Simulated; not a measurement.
# Au2Br6Cs2, r2SCAN: a self-consistent calculation at fixed positions

Program: an electronic-structure code (development build), plane waves with its own PAW datasets. The cell is disordered. It was generated, and needn't be a real material.

## Input

Lengths are in Å, energies in eV and positions fractional. Keys for the starting density, mixing and convergence are left out.

```yaml
crystal:
  lattice:
    - [7.79002, -0.185433, 0.112225]
    - [0.230209, 5.822747, 0.20183]
    - [0.015979, 0.756068, 7.609256]
  atoms:
    - { symbol: Au, position: [0.393946, 0.672451, 0.126602] }
    - { symbol: Au, position: [0.66774, 0.752087, 0.846997] }
    - { symbol: Br, position: [0.943239, 0.150129, 0.02208] }
    - { symbol: Br, position: [0.548664, 0.314354, 0.380183] }
    - { symbol: Br, position: [0.796252, 0.344447, 0.71043] }
    - { symbol: Br, position: [0.017257, 0.054163, 0.554991] }
    - { symbol: Br, position: [0.036458, 0.685367, 0.82493] }
    - { symbol: Br, position: [0.246391, 0.128222, 0.272444] }
    - { symbol: Cs, position: [0.356058, 0.239211, 0.813339] }
    - { symbol: Cs, position: [0.947803, 0.605097, 0.291116] }
kpoints:
  mp_grid: { grid: [3, 3, 3], shift: [0.5, 0.0, 0.0] }
magnetization:
  spin_polarized: false
scf:
  occupations: { method: fermi_dirac, width: 0.012 }
  lower_state_search: "off"
hamiltonian:
  pseudopotentials: { kind: paw }
  xc: r2scan
basis:
  ecutwfc: 500
```

## Result

- Free energy: -54458.0752 eV per cell, -5445.8075 eV per atom (its zero depends on the PAW datasets)
- Energy extrapolated to zero smearing: -54458.0739 eV per cell
- Valence electrons: 98
- k-points at the start of the run: 14
- Spin: not polarised

Electrons near each atom are the smooth valence density's integral over a sphere (radii in Å: Au 1.40, Br 1.40, Cs 1.40). The spheres may overlap, only waves up to 11 Å⁻¹ are summed, and the values aren't ionic charges.

| Atom | Electrons |
|---|---|
| Au 1 | 17.60 |
| Au 2 | 17.61 |
| Br 3 | 6.00 |
| Br 4 | 5.98 |
| Br 5 | 5.97 |
| Br 6 | 6.01 |
| Br 7 | 6.03 |
| Br 8 | 5.95 |
| Cs 9 | 6.69 |
| Cs 10 | 6.70 |

Long-wave Fourier components of the smooth valence density, as its integral over the cell times exp(-iG·r), in electrons:

| h k l | d, Å | Re | Im |
|---|---|---|---|
| 1 0 0 | 7.791 | -6.16 | 2.69 |
| 0 0 1 | 7.578 | 19.6 | 3.86 |
| 0 1 0 | 5.778 | -7.32 | 13.8 |
| 1 0 1 | 5.465 | -30.6 | 2.79 |
| 1 0 -1 | 5.400 | 9.03 | -5.18 |
| 0 1 1 | 4.921 | -5.79 | 24.9 |
| 1 1 0 | 4.674 | 1.41 | -12.3 |
| 1 -1 0 | 4.609 | 14.0 | 7.08 |
| 0 1 -1 | 4.326 | -2.89 | 14.8 |
| 1 1 1 | 4.199 | -1.68 | -22.9 |
| 1 -1 -1 | 4.124 | 1.61 | 10.1 |
| 2 0 0 | 3.896 | 5.51 | 8.23 |
| 0 0 2 | 3.789 | -14.1 | 7.20 |
| 1 1 -1 | 3.788 | -0.51 | 7.77 |

This state isn't known to be the ground state.
